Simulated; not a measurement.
# F6MoNaH, a composed functional: a self-consistent calculation at fixed positions

Program: an electronic-structure code (development build), plane waves with its own PAW datasets. The cell is a crystal's, with a point defect. It was generated, and needn't be a real material.

## Input

Lengths are in Å, energies in eV and positions fractional. Keys for the starting density, mixing and convergence are left out.

```yaml
crystal:
  lattice:
    - [-0.02373, 4.192491, 3.979382]
    - [4.22549, -0.07456, 4.030212]
    - [4.290125, 4.307956, -0.139195]
  atoms:
    - { symbol: F, position: [0.786154, 0.212212, 0.219761] }
    - { symbol: F, position: [0.204463, 0.793793, 0.243434] }
    - { symbol: F, position: [0.216763, 0.777529, 0.785026] }
    - { symbol: F, position: [0.766657, 0.223078, 0.794801] }
    - { symbol: F, position: [0.193446, 0.229369, 0.784203] }
    - { symbol: F, position: [0.79708, 0.785645, 0.211988] }
    - { symbol: Mo, position: [0.986292, 0.992694, 0.994921] }
    - { symbol: Na, position: [0.505767, 0.480757, 0.517301] }
    - { symbol: H, position: [0.271585, 0.26855, 0.205155] }
kpoints:
  mp_grid: { grid: [4, 4, 4], shift: [0.0, 0.0, 0.5] }
magnetization:
  spin_polarized: false
scf:
  occupations: { method: cold, width: 0.2648 }
  lower_state_search: "off"
hamiltonian:
  pseudopotentials: { kind: paw }
  xc: { exchange: { rpbe: 0.35, rpw86: 0.65 }, correlation: pbe }
basis:
  ecutwfc: 420
```

## Result

- Free energy: -11375.4357 eV per cell, -1263.9373 eV per atom (its zero depends on the PAW datasets)
- Energy extrapolated to zero smearing: -11375.4064 eV per cell
- Valence electrons: 66
- k-points at the start of the run: 32
- Spin: not polarised

Electrons near each atom are the smooth valence density's integral over a sphere (radii in Å: F 0.96, Mo 1.40, Na 1.40, H 0.66). The spheres may overlap, only waves up to 11 Å⁻¹ are summed, and the values aren't ionic charges.

| Atom | Electrons |
|---|---|
| F 1 | 6.72 |
| F 2 | 6.68 |
| F 3 | 6.76 |
| F 4 | 6.77 |
| F 5 | 6.78 |
| F 6 | 6.93 |
| Mo 7 | 14.87 |
| Na 8 | 8.24 |
| H 9 | 0.49 |

Long-wave Fourier components of the smooth valence density, as its integral over the cell times exp(-iG·r), in electrons:

| h k l | d, Å | Re | Im |
|---|---|---|---|
| 0 0 1 | 4.982 | 10.7 | -0.05 |
| 0 1 0 | 4.881 | 10.4 | -1.64 |
| 1 0 0 | 4.802 | 11.9 | 0.39 |
| 1 1 1 | 4.763 | 10.1 | 2.42 |
| 1 0 1 | 4.284 | 29.1 | 0.49 |
| 0 1 1 | 4.269 | 29.3 | -2.11 |
| 1 1 0 | 4.071 | 29.8 | 2.98 |
| 1 1 2 | 3.037 | 5.09 | 3.04 |
| 0 1 -1 | 3.020 | 5.37 | 1.79 |
| 1 -1 0 | 3.011 | 5.55 | -0.94 |
| 1 0 -1 | 2.977 | 6.09 | 2.66 |
| 1 2 1 | 2.916 | 5.38 | 0.75 |
| 2 1 1 | 2.886 | 5.91 | 1.00 |
| 1 0 2 | 2.615 | -1.65 | 3.85 |

This state isn't known to be the ground state.
